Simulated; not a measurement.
# Pr2Al2In2, PBE: a self-consistent calculation at fixed positions

Program: an electronic-structure code (development build), plane waves with its own PAW datasets. The cell is a known structure type with other elements put in, then strained and with its atoms displaced. It was generated, and needn't be a real material.

## Input

Lengths are in Å, energies in eV and positions fractional. Keys for the starting density, mixing and convergence are left out.

```yaml
crystal:
  lattice:
    - [-0.008245, 4.412929, -0.015814]
    - [4.430126, -0.008245, -0.0065]
    - [2.222127, 2.22956, -7.638574]
  atoms:
    - { symbol: Pr, position: [0.610834, 0.551259, 0.856627] }
    - { symbol: Pr, position: [0.298274, 0.80312, 0.322719] }
    - { symbol: Al, position: [0.181153, 0.163878, 0.659264] }
    - { symbol: Al, position: [0.906478, 0.463904, 0.141927] }
    - { symbol: In, position: [0.038493, 0.00636, 0.032766] }
    - { symbol: In, position: [0.660602, 0.320473, 0.541254] }
kpoints:
  mp_grid: { grid: [4, 4, 3], shift: [0.5, 0.0, 0.0] }
magnetization:
  spin_polarized: false
scf:
  occupations: { method: fermi_dirac }
  lower_state_search: "off"
hamiltonian:
  pseudopotentials: { kind: paw }
  xc: pbe
basis:
  ecutwfc: 420
```

## Result

- Free energy: -26137.7165 eV per cell, -4356.2861 eV per atom (its zero depends on the PAW datasets)
- Energy extrapolated to zero smearing: -26137.2390 eV per cell
- Valence electrons: 58
- k-points at the start of the run: 24
- Spin: not polarised

Electrons near each atom are the smooth valence density's integral over a sphere (radii in Å: Pr 1.40, Al 1.40, In 1.40). The spheres may overlap, only waves up to 11 Å⁻¹ are summed, and the values aren't ionic charges.

| Atom | Electrons |
|---|---|
| Pr 1 | 10.42 |
| Pr 2 | 10.42 |
| Al 3 | 2.46 |
| Al 4 | 2.37 |
| In 5 | 11.90 |
| In 6 | 11.87 |

Long-wave Fourier components of the smooth valence density, as its integral over the cell times exp(-iG·r), in electrons:

| h k l | d, Å | Re | Im |
|---|---|---|---|
| 0 0 1 | 7.627 | 2.40 | -0.52 |
| 0 1 1 | 4.258 | 14.1 | -3.21 |
| 0 1 0 | 4.251 | -0.29 | -0.25 |
| 1 0 1 | 4.247 | -0.34 | -8.70 |
| 1 0 0 | 4.231 | -2.83 | 2.79 |
| 0 0 2 | 3.814 | 9.35 | 2.74 |
| 0 1 2 | 3.345 | -6.76 | -16.1 |
| 1 0 2 | 3.345 | 8.77 | -0.91 |
| 0 1 -1 | 3.335 | 0.04 | 14.0 |
| 1 0 -1 | 3.321 | 20.1 | 2.29 |
| 1 -1 0 | 3.132 | 3.12 | -10.9 |
| 1 1 1 | 3.121 | -0.20 | -5.97 |
| 1 -1 1 | 2.901 | 18.2 | 10.0 |
| 1 1 2 | 2.896 | 15.5 | 2.09 |

This state isn't known to be the ground state.
